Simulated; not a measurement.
# SbNi2Li3O6, a composed functional: a self-consistent calculation at fixed positions

Program: an electronic-structure code (development build), plane waves with its own PAW datasets. The cell is disordered. It was generated, and needn't be a real material.

## Input

Lengths are in Å, energies in eV and positions fractional. Keys for the starting density, mixing and convergence are left out.

```yaml
crystal:
  lattice:
    - [4.732474, -0.231417, 1.004412]
    - [0.513179, 4.89726, 1.313137]
    - [-0.458816, 0.744609, 4.974083]
  atoms:
    - { symbol: Sb, position: [0.913931, 0.061682, 0.127959] }
    - { symbol: Ni, position: [0.098372, 0.776942, 0.618211] }
    - { symbol: Ni, position: [0.28781, 0.28837, 0.748139] }
    - { symbol: Li, position: [0.614894, 0.96901, 0.594064] }
    - { symbol: Li, position: [0.806401, 0.589381, 0.064752] }
    - { symbol: Li, position: [0.808562, 0.388112, 0.617743] }
    - { symbol: O, position: [0.490245, 0.389722, 0.353757] }
    - { symbol: O, position: [0.478331, 0.674878, 0.457091] }
    - { symbol: O, position: [0.187399, 0.757385, 0.012844] }
    - { symbol: O, position: [0.480929, 0.899011, 0.017158] }
    - { symbol: O, position: [0.470421, 0.263484, 0.100117] }
    - { symbol: O, position: [0.14962, 0.472781, 0.319502] }
kpoints:
  mp_grid: { grid: [4, 4, 4], shift: [0.5, 0.5, 0.0] }
magnetization:
  spin_polarized: false
scf:
  occupations: { method: methfessel_paxton, width: 0.023 }
  lower_state_search: "off"
hamiltonian:
  pseudopotentials: { kind: paw }
  xc: { exchange: { b88: 0.66, rpw86: 0.34 }, correlation: pbe }
basis:
  ecutwfc: 420
```

## Result

- Free energy: -22242.9419 eV per cell, -1853.5785 eV per atom (its zero depends on the PAW datasets)
- Energy extrapolated to zero smearing: -22242.9416 eV per cell
- Valence electrons: 96
- k-points at the start of the run: 32
- Spin: not polarised

Electrons near each atom are the smooth valence density's integral over a sphere (radii in Å: Sb 1.40, Ni 1.38, Li 1.40, O 0.95). The spheres may overlap, only waves up to 11 Å⁻¹ are summed, and the values aren't ionic charges.

| Atom | Electrons |
|---|---|
| Sb 1 | 13.25 |
| Ni 2 | 17.71 |
| Ni 3 | 17.96 |
| Li 4 | 3.41 |
| Li 5 | 3.50 |
| Li 6 | 3.38 |
| O 7 | 5.60 |
| O 8 | 5.57 |
| O 9 | 5.59 |
| O 10 | 5.53 |
| O 11 | 5.56 |
| O 12 | 5.55 |

Long-wave Fourier components of the smooth valence density, as its integral over the cell times exp(-iG·r), in electrons:

| h k l | d, Å | Re | Im |
|---|---|---|---|
| 1 0 0 | 4.803 | 3.42 | -24.4 |
| 0 1 0 | 4.689 | 0.68 | -0.37 |
| 0 0 1 | 4.646 | -1.12 | 5.77 |
| 0 1 1 | 4.189 | 12.0 | -10.9 |
| 1 1 0 | 3.479 | 7.51 | 21.8 |
| 1 0 1 | 3.469 | 15.4 | 9.32 |
| 1 1 1 | 3.380 | -9.13 | -17.1 |
| 1 -1 0 | 3.244 | 7.44 | -4.65 |
| 1 0 -1 | 3.223 | -18.9 | 2.19 |
| 1 -1 -1 | 2.973 | -11.4 | 1.96 |
| 0 1 -1 | 2.810 | 11.4 | -8.69 |
| 0 2 1 | 2.511 | -4.09 | -27.9 |
| 0 1 2 | 2.491 | 14.4 | 7.47 |
| 1 -1 1 | 2.428 | 11.8 | 6.75 |

This state isn't known to be the ground state.
